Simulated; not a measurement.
# NaBr6YCs2, r2SCAN: a self-consistent calculation at fixed positions

Program: an electronic-structure code (development build), plane waves with its own PAW datasets. The cell is strained, with displaced atoms. It was generated, and needn't be a real material.

## Input

Lengths are in Å, energies in eV and positions fractional. Keys for the starting density, mixing and convergence are left out.

```yaml
crystal:
  lattice:
    - [0.045282, 5.724007, 5.959483]
    - [5.714694, 0.231479, 5.773287]
    - [5.764374, 5.58749, 0.181799]
  atoms:
    - { symbol: Na, position: [0.525029, 0.505741, 0.487228] }
    - { symbol: Br, position: [0.717444, 0.231995, 0.260302] }
    - { symbol: Br, position: [0.278443, 0.755656, 0.259287] }
    - { symbol: Br, position: [0.23633, 0.808216, 0.716288] }
    - { symbol: Br, position: [0.745863, 0.242025, 0.74689] }
    - { symbol: Br, position: [0.246821, 0.295159, 0.703661] }
    - { symbol: Br, position: [0.758915, 0.711751, 0.272384] }
    - { symbol: "Y", position: [0.017412, 0.989314, 0.99544] }
    - { symbol: Cs, position: [0.219421, 0.277678, 0.2284] }
    - { symbol: Cs, position: [0.725384, 0.796953, 0.717193] }
kpoints:
  mp_grid: { grid: [3, 3, 3], shift: [0.0, 0.0, 0.5] }
magnetization:
  spin_polarized: false
scf:
  occupations: { method: fermi_dirac, width: 0.0587 }
  lower_state_search: "off"
hamiltonian:
  pseudopotentials: { kind: paw }
  xc: r2scan
basis:
  ecutwfc: 500
```

## Result

- Free energy: -33497.3244 eV per cell, -3349.7324 eV per atom (its zero depends on the PAW datasets)
- Energy extrapolated to zero smearing: -33497.3244 eV per cell
- Valence electrons: 80
- k-points at the start of the run: 14
- Spin: not polarised

Electrons near each atom are the smooth valence density's integral over a sphere (radii in Å: Na 1.40, Br 1.40, Y 1.40, Cs 1.40). The spheres may overlap, only waves up to 11 Å⁻¹ are summed, and the values aren't ionic charges.

| Atom | Electrons |
|---|---|
| Na 1 | 8.42 |
| Br 2 | 6.12 |
| Br 3 | 6.13 |
| Br 4 | 6.15 |
| Br 5 | 6.14 |
| Br 6 | 6.10 |
| Br 7 | 6.13 |
| Y 8 | 8.61 |
| Cs 9 | 6.67 |
| Cs 10 | 6.67 |

Long-wave Fourier components of the smooth valence density, as its integral over the cell times exp(-iG·r), in electrons:

| h k l | d, Å | Re | Im |
|---|---|---|---|
| 1 1 1 | 6.730 | -0.22 | 1.07 |
| 1 0 0 | 6.657 | -0.48 | 0.41 |
| 0 0 1 | 6.446 | -4.44 | -0.78 |
| 0 1 0 | 6.369 | 1.60 | 0.33 |
| 1 1 0 | 5.766 | 14.3 | -1.24 |
| 0 1 1 | 5.716 | 14.9 | 3.02 |
| 1 0 1 | 5.531 | 14.9 | -1.40 |
| 2 1 1 | 4.128 | 14.1 | 3.19 |
| 1 0 -1 | 4.063 | 14.6 | -3.00 |
| 1 2 1 | 4.056 | 15.2 | -2.45 |
| 1 1 2 | 4.009 | 14.3 | 2.90 |
| 1 -1 0 | 3.942 | 13.6 | 0.05 |
| 0 1 -1 | 3.868 | 13.7 | -5.14 |
| 2 2 1 | 3.530 | 2.95 | 2.56 |

This state isn't known to be the ground state.
